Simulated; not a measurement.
# Pd2Ta, HSE06: a self-consistent calculation at fixed positions

Program: an electronic-structure code (development build), plane waves with its own PAW datasets. The cell is strained, with displaced atoms. It was generated, and needn't be a real material.

## Input

Lengths are in Å, energies in eV and positions fractional. Keys for the starting density, mixing and convergence are left out.

```yaml
crystal:
  lattice:
    - [-0.017981, -0.031422, 3.832519]
    - [2.790356, -0.029533, -0.01374]
    - [1.361354, 4.148481, -1.957938]
  atoms:
    - { symbol: Pd, position: [0.339861, 0.660941, 0.673717], spin: 1.0 }
    - { symbol: Pd, position: [0.676042, 0.317271, 0.323534], spin: -1.0 }
    - { symbol: Ta, position: [0.98645, 0.017635, 0.984449], spin: 0.0 }
kpoints:
  mp_grid: { grid: [3, 4, 3], shift: [0, 0, 0] }
magnetization:
  spin_polarized: true
scf:
  occupations: { method: fermi_dirac, width: 0.0649 }
hamiltonian:
  pseudopotentials: { kind: paw }
  xc: hse06
basis:
  ecutwfc: 420
```

## Result

The hybrid ran on the mesh above. Its free energy and density were then corrected to a 5×7×4 mesh, by adding the change that a PBE run showed between the two meshes.

- Free energy: -23884.7328 eV per cell, -7961.5776 eV per atom (its zero depends on the PAW datasets)
- Valence electrons: 49
- k-points at the start of the run: 19
- Spin: collinear
- Total spin moment of the cell: about -0.1 μB

Electrons near each atom are the smooth valence density's integral over a sphere (radii in Å: Pd 1.40, Ta 1.40). The spheres may overlap, only waves up to 11 Å⁻¹ are summed, and the values aren't ionic charges. The spin moments are the program's own, from other spheres that don't overlap.

| Atom | Electrons | Spin moment, μB |
|---|---|---|
| Pd 1 | 17.71 | -0.01 |
| Pd 2 | 17.67 | -0.01 |
| Ta 3 | 11.29 | -0.03 |

Long-wave Fourier components of the smooth valence density, as the integral over the cell of the density times exp(-iG·r), in electrons:

| h k l | d, Å | Re | Im |
|---|---|---|---|
| 0 0 1 | 4.146 | -4.09 | 0.75 |
| 1 0 -1 | 3.501 | -6.70 | 0.74 |
| 1 0 0 | 3.457 | -5.16 | 1.29 |
| 0 1 0 | 2.661 | -4.42 | -1.30 |
| 0 1 1 | 2.627 | -6.44 | -0.98 |
| 1 -1 -1 | 2.266 | 21.5 | -1.80 |
| 1 0 -2 | 2.260 | 21.6 | -1.64 |
| 1 1 0 | 2.245 | 21.5 | 0.21 |
| 1 0 1 | 2.224 | 21.2 | 0.05 |
| 0 0 2 | 2.073 | -5.59 | 0.58 |
| 1 1 -1 | 1.997 | -3.63 | -0.49 |
| 1 -1 0 | 1.994 | -4.50 | 1.59 |
| 0 1 -1 | 1.985 | 17.8 | 0.19 |
| 1 -1 -2 | 1.982 | -1.97 | 0.72 |

This state isn't known to be the ground state. The atoms' spin moments are those before the correction to the finer mesh.
